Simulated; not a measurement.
# Sb2Mg2Ba, PBEsol: a self-consistent calculation at fixed positions

Program: an electronic-structure code (development build), plane waves with its own PAW datasets. The cell is a known structure type with other elements put in, then strained and with its atoms displaced. It was generated, and needn't be a real material.

## Input

Lengths are in Å, energies in eV and positions fractional. Keys for the starting density, mixing and convergence are left out.

```yaml
crystal:
  lattice:
    - [2.362977, 4.286336, -0.094746]
    - [-2.400363, 4.307921, -0.053105]
    - [-0.07043, -0.144377, 7.890789]
  atoms:
    - { symbol: Sb, position: [0.310782, 0.345814, 0.299225], spin: 0.2 }
    - { symbol: Sb, position: [0.692859, 0.669103, 0.730709], spin: 0.2 }
    - { symbol: Mg, position: [0.418432, 0.291715, 0.650102], spin: 0.2 }
    - { symbol: Mg, position: [0.641223, 0.609932, 0.371576], spin: 0.2 }
    - { symbol: Ba, position: [0.988488, 0.987984, 0.997836], spin: 0.2 }
kpoints:
  mp_grid: { grid: [4, 4, 3], shift: [0.0, 0.5, 0.0] }
magnetization:
  spin_polarized: true
scf:
  occupations: { method: fermi_dirac, width: 0.0392 }
hamiltonian:
  pseudopotentials: { kind: paw }
  xc: pbesol
basis:
  ecutwfc: 420
total_charge: 1.0
```

## Result

- Free energy: -22512.5378 eV per cell, -4502.5076 eV per atom (its zero depends on the PAW datasets)
- Energy extrapolated to zero smearing: -22512.5269 eV per cell
- Valence electrons: 59
- k-points at the start of the run: 24
- Spin: collinear, with every site's spin moment under 0.01 μB

Electrons near each atom are the smooth valence density's integral over a sphere (radii in Å: Sb 1.40, Mg 1.40, Ba 1.40). The spheres may overlap, only waves up to 11 Å⁻¹ are summed, and the values aren't ionic charges.

| Atom | Electrons |
|---|---|
| Sb 1 | 13.14 |
| Sb 2 | 13.16 |
| Mg 3 | 8.88 |
| Mg 4 | 8.88 |
| Ba 5 | 7.30 |

Long-wave Fourier components of the smooth valence density, as its integral over the cell times exp(-iG·r), in electrons:

| h k l | d, Å | Re | Im |
|---|---|---|---|
| 0 0 1 | 7.886 | -9.49 | 1.48 |
| 1 1 0 | 4.295 | -10.2 | 1.37 |
| 0 1 0 | 4.182 | -14.6 | -1.66 |
| 1 0 0 | 4.149 | -14.7 | 2.76 |
| 0 0 2 | 3.943 | -17.0 | 4.20 |
| 1 1 -1 | 3.829 | 3.82 | 2.65 |
| 1 0 -1 | 3.722 | 25.3 | 2.01 |
| 1 1 1 | 3.717 | 13.0 | -2.72 |
| 0 1 -1 | 3.697 | 20.0 | -0.50 |
| 0 1 1 | 3.692 | 4.66 | 6.16 |
| 1 0 1 | 3.623 | 2.05 | -1.59 |
| 1 1 -2 | 2.958 | 5.67 | -1.02 |
| 1 0 -2 | 2.906 | 13.0 | -0.62 |
| 0 1 -2 | 2.871 | 16.8 | 5.99 |

This state isn't known to be the ground state.
